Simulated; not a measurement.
# InRb2Br6, PBE: a self-consistent calculation at fixed positions

Program: an electronic-structure code (development build), plane waves with its own PAW datasets. The cell is a known structure type with other elements put in, then strained and with its atoms displaced. It was generated, and needn't be a real material.

## Input

Lengths are in Å, energies in eV and positions fractional. Keys for the starting density, mixing and convergence are left out.

```yaml
crystal:
  lattice:
    - [-0.334455, 5.263828, 5.409684]
    - [5.037089, -0.137023, 5.212252]
    - [5.111543, 5.14085, -0.211477]
  atoms:
    - { symbol: In, position: [0.01132, 0.991344, 0.040383] }
    - { symbol: Rb, position: [0.228805, 0.199101, 0.311701] }
    - { symbol: Rb, position: [0.799648, 0.725005, 0.774964] }
    - { symbol: Br, position: [0.750017, 0.230649, 0.2895] }
    - { symbol: Br, position: [0.249938, 0.706551, 0.310268] }
    - { symbol: Br, position: [0.2073, 0.77584, 0.75542] }
    - { symbol: Br, position: [0.773167, 0.256358, 0.764059] }
    - { symbol: Br, position: [0.258842, 0.262209, 0.757027] }
    - { symbol: Br, position: [0.75366, 0.764688, 0.213889] }
kpoints:
  mp_grid: { grid: [3, 3, 3], shift: [0.0, 0.0, 0.5] }
magnetization:
  spin_polarized: false
scf:
  occupations: { method: fermi_dirac }
  lower_state_search: "off"
hamiltonian:
  pseudopotentials: { kind: paw }
  xc: pbe
basis:
  ecutwfc: 420
```

## Result

- Free energy: -28841.1729 eV per cell, -3204.5748 eV per atom (its zero depends on the PAW datasets)
- Energy extrapolated to zero smearing: -28841.0480 eV per cell
- Valence electrons: 73
- k-points at the start of the run: 14
- Spin: not polarised

Electrons near each atom are the smooth valence density's integral over a sphere (radii in Å: In 1.40, Rb 1.40, Br 1.40). The spheres may overlap, only waves up to 11 Å⁻¹ are summed, and the values aren't ionic charges.

| Atom | Electrons |
|---|---|
| In 1 | 11.39 |
| Rb 2 | 7.45 |
| Rb 3 | 7.46 |
| Br 4 | 6.05 |
| Br 5 | 6.04 |
| Br 6 | 6.06 |
| Br 7 | 6.02 |
| Br 8 | 6.00 |
| Br 9 | 6.07 |

Long-wave Fourier components of the smooth valence density, as its integral over the cell times exp(-iG·r), in electrons:

| h k l | d, Å | Re | Im |
|---|---|---|---|
| 1 0 0 | 6.380 | 16.5 | -0.88 |
| 0 0 1 | 6.181 | 7.80 | -1.60 |
| 0 1 0 | 6.075 | 12.0 | 0.64 |
| 1 1 1 | 5.863 | 6.06 | -2.62 |
| 1 1 0 | 5.405 | 8.26 | 0.91 |
| 1 0 1 | 5.266 | 8.17 | 5.03 |
| 0 1 1 | 5.225 | 7.52 | -1.08 |
| 1 0 -1 | 3.910 | 10.7 | 3.63 |
| 1 -1 0 | 3.805 | 11.3 | -3.86 |
| 0 1 -1 | 3.782 | 10.1 | 7.48 |
| 2 1 1 | 3.761 | 9.92 | -1.61 |
| 1 1 2 | 3.620 | 9.74 | -3.43 |
| 1 2 1 | 3.620 | 10.3 | -0.02 |
| 2 1 0 | 3.324 | 6.35 | -0.85 |

This state isn't known to be the ground state.
